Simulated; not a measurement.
# Na12S16Sb4, a composed functional: a self-consistent calculation at fixed positions

Program: an electronic-structure code (development build), plane waves with its own PAW datasets. The cell is a slab in vacuum. It was generated, and needn't be a real material.

## Input

Lengths are in Å, energies in eV and positions fractional. Keys for the starting density, mixing and convergence are left out.

```yaml
crystal:
  lattice:
    - [7.366893, 0.0, 0.0]
    - [-0.08667, 10.483409, 0.0]
    - [0.0, 0.0, 18.6219]
  atoms:
    - { symbol: Na, position: [0.018393, 0.129375, 0.097137] }
    - { symbol: Na, position: [0.007118, 0.590874, 0.381257] }
    - { symbol: Na, position: [0.509514, 0.417056, 0.202451] }
    - { symbol: Na, position: [0.479263, 0.908651, 0.493516] }
    - { symbol: Na, position: [0.50237, 0.667618, 0.078473] }
    - { symbol: Na, position: [0.507706, 0.160619, 0.347671] }
    - { symbol: Na, position: [0.008164, 0.865897, 0.234548] }
    - { symbol: Na, position: [0.011697, 0.345292, 0.518092] }
    - { symbol: Na, position: [0.034718, 0.632996, 0.076067] }
    - { symbol: Na, position: [0.02831, 0.137375, 0.361707] }
    - { symbol: Na, position: [0.52639, 0.145042, 0.085149] }
    - { symbol: Na, position: [0.478492, 0.616633, 0.363356] }
    - { symbol: S, position: [0.189488, 0.889086, 0.031615] }
    - { symbol: S, position: [0.210952, 0.398327, 0.319825] }
    - { symbol: S, position: [0.18743, 0.368103, 0.115301] }
    - { symbol: S, position: [0.15809, 0.882881, 0.397738] }
    - { symbol: S, position: [0.810806, 0.212533, 0.225208] }
    - { symbol: S, position: [0.808382, 0.723765, 0.505173] }
    - { symbol: S, position: [0.780153, 0.579298, 0.231938] }
    - { symbol: S, position: [0.829593, 0.080822, 0.513246] }
    - { symbol: S, position: [0.710495, 0.913386, 0.12525] }
    - { symbol: S, position: [0.683191, 0.364993, 0.398222] }
    - { symbol: S, position: [0.693793, 0.413757, 0.050789] }
    - { symbol: S, position: [0.668346, 0.915777, 0.326414] }
    - { symbol: S, position: [0.29323, 0.078597, 0.230787] }
    - { symbol: S, position: [0.305071, 0.559501, 0.496483] }
    - { symbol: S, position: [0.316057, 0.67284, 0.213634] }
    - { symbol: S, position: [0.319797, 0.172195, 0.497294] }
    - { symbol: Sb, position: [0.992773, 0.392335, 0.225296] }
    - { symbol: Sb, position: [0.004334, 0.85767, 0.508264] }
    - { symbol: Sb, position: [0.481199, 0.909005, 0.218808] }
    - { symbol: Sb, position: [0.530157, 0.373195, 0.504387] }
kpoints:
  mp_grid: { grid: [3, 2, 1], shift: [0.0, 0.5, 0.0] }
magnetization:
  spin_polarized: false
scf:
  occupations: { method: fermi_dirac }
  lower_state_search: "off"
hamiltonian:
  pseudopotentials: { kind: paw }
  xc: { exchange: r2scan, correlation: pbe }
basis:
  ecutwfc: 500
```

## Result

- Free energy: -58371.1131 eV per cell, -1824.0973 eV per atom (its zero depends on the PAW datasets)
- Energy extrapolated to zero smearing: -58370.7518 eV per cell
- Valence electrons: 264
- k-points at the start of the run: 3
- Spin: not polarised

Electrons near each atom are the smooth valence density's integral over a sphere (radii in Å: Na 1.40, S 1.32, Sb 1.40). The spheres may overlap, only waves up to 11 Å⁻¹ are summed, and the values aren't ionic charges.

| Atom | Electrons |
|---|---|
| Na 1 | 8.16 |
| Na 2 | 8.17 |
| Na 3 | 8.24 |
| Na 4 | 8.12 |
| Na 5 | 8.14 |
| Na 6 | 8.25 |
| Na 7 | 8.14 |
| Na 8 | 8.12 |
| Na 9 | 8.10 |
| Na 10 | 8.14 |
| Na 11 | 8.12 |
| Na 12 | 8.15 |
| S 13 | 5.02 |
| S 14 | 5.32 |
| S 15 | 5.23 |
| S 16 | 5.32 |
| S 17 | 5.37 |
| S 18 | 5.68 |
| S 19 | 5.21 |
| S 20 | 5.10 |
| S 21 | 5.27 |
| S 22 | 5.41 |
| S 23 | 5.02 |
| S 24 | 5.27 |
| S 25 | 5.39 |
| S 26 | 5.21 |
| S 27 | 5.15 |
| S 28 | 5.17 |
| Sb 29 | 13.09 |
| Sb 30 | 13.41 |
| Sb 31 | 13.07 |
| Sb 32 | 13.02 |

Long-wave Fourier components of the smooth valence density, as the integral over the cell of the density times exp(-iG·r), in electrons:

| h k l | d, Å | Re | Im |
|---|---|---|---|
| 0 0 1 | 18.622 | -45.7 | -141 |
| 0 1 0 | 10.483 | -0.38 | -5.30 |
| 0 0 2 | 9.311 | 22.6 | -20.2 |
| 0 1 1 | 9.135 | -5.26 | 5.50 |
| 0 1 -1 | 9.135 | 3.40 | 2.74 |
| 1 0 0 | 7.367 | 0.15 | -4.15 |
| 0 1 2 | 6.962 | 0.38 | 2.44 |
| 0 1 -2 | 6.962 | 0.73 | 5.10 |
| 1 0 1 | 6.850 | -6.74 | 2.80 |
| 1 0 -1 | 6.850 | -0.38 | -3.63 |
| 0 0 3 | 6.207 | -51.4 | -12.7 |
| 1 -1 0 | 6.051 | -5.91 | -5.11 |
| 1 1 0 | 6.004 | 5.02 | 1.11 |
| 1 0 2 | 5.777 | 5.81 | -0.36 |

This state isn't known to be the ground state.
